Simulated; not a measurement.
# Hg2Yb2, revPBE: a self-consistent calculation at fixed positions

Program: an electronic-structure code (development build), plane waves with its own PAW datasets. The cell is disordered. It was generated, and needn't be a real material.

## Input

Lengths are in Å, energies in eV and positions fractional. Keys for the starting density, mixing and convergence are left out.

```yaml
crystal:
  lattice:
    - [4.470942, -0.290462, -1.366358]
    - [0.029734, 4.508686, -0.295685]
    - [0.534594, -0.981531, 5.404498]
  atoms:
    - { symbol: Hg, position: [0.366753, 0.021746, 0.961338] }
    - { symbol: Hg, position: [0.930446, 0.005179, 0.561891] }
    - { symbol: Yb, position: [0.487825, 0.477326, 0.532383] }
    - { symbol: Yb, position: [0.89826, 0.479414, 0.09249] }
kpoints:
  mp_grid: { grid: [4, 4, 4], shift: [0.0, 0.0, 0.0] }
magnetization:
  spin_polarized: false
scf:
  occupations: { method: tetrahedron }
  lower_state_search: "off"
hamiltonian:
  pseudopotentials: { kind: paw }
  xc: revpbe
basis:
  ecutwfc: 420
```

## Result

- Free energy: -55255.7852 eV per cell, -13813.9463 eV per atom (its zero depends on the PAW datasets)
- Valence electrons: 88
- k-points at the start of the run: 36
- Spin: not polarised

Electrons near each atom are the smooth valence density's integral over a sphere (radii in Å: Hg 1.40, Yb 1.40). The spheres may overlap, only waves up to 11 Å⁻¹ are summed, and the values aren't ionic charges.

| Atom | Electrons |
|---|---|
| Hg 1 | 18.67 |
| Hg 2 | 18.70 |
| Yb 3 | 22.04 |
| Yb 4 | 22.04 |

Long-wave Fourier components of the smooth valence density, as the integral over the cell of the density times exp(-iG·r), in electrons:

| h k l | d, Å | Re | Im |
|---|---|---|---|
| 0 0 1 | 5.252 | -2.21 | 3.32 |
| 1 0 0 | 4.589 | -0.06 | 5.20 |
| 0 1 0 | 4.370 | -7.22 | -7.98 |
| 0 1 -1 | 3.873 | 3.29 | -16.5 |
| 1 0 -1 | 3.852 | 1.85 | 3.32 |
| 1 -1 0 | 3.307 | 6.56 | -14.6 |
| 1 0 1 | 3.161 | 14.4 | -13.3 |
| 1 1 -1 | 3.068 | -39.1 | -37.7 |
| 1 1 0 | 3.039 | 6.17 | -11.0 |
| 0 1 1 | 3.007 | 2.63 | 12.5 |
| 1 -1 1 | 2.862 | -47.4 | -6.82 |
| 1 -1 -1 | 2.739 | -38.5 | -32.2 |
| 0 0 2 | 2.626 | 37.5 | -22.5 |
| 0 1 -2 | 2.552 | -0.29 | -21.1 |

This state isn't known to be the ground state.
